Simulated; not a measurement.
# K3Se3As, a composed functional: a self-consistent calculation at fixed positions

Program: an electronic-structure code (development build), plane waves with its own PAW datasets. The cell is a known structure type with other elements put in, then strained and with its atoms displaced. It was generated, and needn't be a real material.

## Input

Lengths are in Å, energies in eV and positions fractional. Keys for the starting density, mixing and convergence are left out.

```yaml
crystal:
  lattice:
    - [5.163793, 2.99642, 2.537255]
    - [-5.07239, 2.931351, 2.424902]
    - [-0.01065, -5.823729, 2.355705]
  atoms:
    - { symbol: K, position: [0.205573, 0.240085, 0.605054] }
    - { symbol: K, position: [0.591612, 0.220372, 0.220193] }
    - { symbol: K, position: [0.203471, 0.59505, 0.210311] }
    - { symbol: Se, position: [0.647875, 0.632269, 0.043245] }
    - { symbol: Se, position: [0.042023, 0.655599, 0.673271] }
    - { symbol: Se, position: [0.651715, 0.016559, 0.668955] }
    - { symbol: As, position: [0.741675, 0.749386, 0.751616] }
kpoints:
  mp_grid: { grid: [2, 2, 2], shift: [0, 0, 0] }
magnetization:
  spin_polarized: false
scf:
  occupations: { method: fermi_dirac }
hamiltonian:
  pseudopotentials: { kind: paw }
  xc:
    exchange: pbe
    correlation: pbe
    exx: { coeff: 0.13, omega: 0.168 }
basis:
  ecutwfc: 420
```

## Result

The hybrid ran on the mesh above. Its free energy and density were then corrected to a 3×3×3 mesh, by adding the change that a PBE run showed between the two meshes.

- Free energy: -25884.1430 eV per cell, -3697.7347 eV per atom (its zero depends on the PAW datasets)
- Valence electrons: 90
- k-points at the start of the run: 8
- Spin: not polarised

Electrons near each atom are the smooth valence density's integral over a sphere (radii in Å: K 1.40, Se 1.40, As 1.40). The spheres may overlap, only waves up to 11 Å⁻¹ are summed, and the values aren't ionic charges.

| Atom | Electrons |
|---|---|
| K 1 | 7.86 |
| K 2 | 7.85 |
| K 3 | 7.83 |
| Se 4 | 15.06 |
| Se 5 | 15.06 |
| Se 6 | 15.29 |
| As 7 | 14.50 |

Long-wave Fourier components of the smooth valence density, as its integral over the cell times exp(-iG·r), in electrons:

| h k l | d, Å | Re | Im |
|---|---|---|---|
| 1 0 0 | 5.743 | -5.85 | 22.7 |
| 0 1 0 | 5.612 | -7.84 | 23.8 |
| 0 0 1 | 5.544 | -2.33 | 24.7 |
| 1 -1 0 | 5.117 | 3.28 | 1.41 |
| 1 0 -1 | 5.110 | 2.41 | -0.08 |
| 0 1 -1 | 5.056 | 3.74 | -1.67 |
| 1 1 -1 | 3.813 | 18.0 | 8.53 |
| 1 -1 1 | 3.777 | 10.4 | 1.79 |
| 1 -1 -1 | 3.744 | 16.8 | -7.42 |
| 1 1 0 | 3.411 | -23.8 | 17.8 |
| 1 0 1 | 3.382 | -22.9 | 18.7 |
| 0 1 1 | 3.343 | -25.9 | 18.5 |
| 2 0 -1 | 3.090 | -9.72 | 2.54 |
| 2 -1 0 | 3.082 | -10.0 | 5.33 |

This state isn't known to be the ground state.
